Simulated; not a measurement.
# Al2Sb2Zn, r2SCAN: a self-consistent calculation at fixed positions

Program: an electronic-structure code (development build), plane waves with its own PAW datasets. The cell is a known structure type with other elements put in, then strained and with its atoms displaced. It was generated, and needn't be a real material.

## Input

Lengths are in Å, energies in eV and positions fractional. Keys for the starting density, mixing and convergence are left out.

```yaml
crystal:
  lattice:
    - [4.043894, 0.029686, -0.009755]
    - [-1.996238, 3.439142, 0.067588]
    - [-0.016803, 0.124732, 7.127283]
  atoms:
    - { symbol: Al, position: [0.367612, 0.637218, 0.379343] }
    - { symbol: Al, position: [0.619892, 0.320877, 0.616215] }
    - { symbol: Sb, position: [0.322526, 0.661447, 0.72482] }
    - { symbol: Sb, position: [0.688383, 0.352325, 0.253357] }
    - { symbol: Zn, position: [0.029034, 0.96205, 0.014459] }
kpoints:
  mp_grid: { grid: [5, 5, 3], shift: [0.0, 0.0, 0.0] }
magnetization:
  spin_polarized: false
scf:
  occupations: { method: tetrahedron }
  lower_state_search: "off"
hamiltonian:
  pseudopotentials: { kind: paw }
  xc: r2scan
basis:
  ecutwfc: 500
```

## Result

- Free energy: -17401.3122 eV per cell, -3480.2624 eV per atom (its zero depends on the PAW datasets)
- Valence electrons: 48
- k-points at the start of the run: 38
- Spin: not polarised

Electrons near each atom are the smooth valence density's integral over a sphere (radii in Å: Al 1.40, Sb 1.40, Zn 1.40). The spheres may overlap, only waves up to 11 Å⁻¹ are summed, and the values aren't ionic charges.

| Atom | Electrons |
|---|---|
| Al 1 | 2.66 |
| Al 2 | 2.66 |
| Sb 3 | 13.62 |
| Sb 4 | 13.59 |
| Zn 5 | 11.13 |

Long-wave Fourier components of the smooth valence density, as its integral over the cell times exp(-iG·r), in electrons:

| h k l | d, Å | Re | Im |
|---|---|---|---|
| 0 0 1 | 7.124 | 5.38 | -1.22 |
| 0 0 2 | 3.562 | -10.6 | -4.38 |
| 1 0 0 | 3.512 | -0.50 | -1.44 |
| 1 -1 0 | 3.467 | -2.44 | -3.77 |
| 0 1 0 | 3.452 | -3.32 | 2.52 |
| 1 0 1 | 3.167 | 26.1 | -1.73 |
| 0 1 1 | 3.151 | -4.53 | 1.09 |
| 1 -1 -1 | 3.145 | 24.2 | -3.72 |
| 1 0 -1 | 3.133 | -6.18 | 0.90 |
| 1 -1 1 | 3.090 | -6.22 | -5.42 |
| 0 1 -1 | 3.064 | 23.7 | 0.95 |
| 0 1 2 | 2.524 | 18.0 | 1.38 |
| 1 0 2 | 2.518 | 10.8 | -2.31 |
| 1 -1 -2 | 2.513 | 13.0 | -2.55 |

This state isn't known to be the ground state.
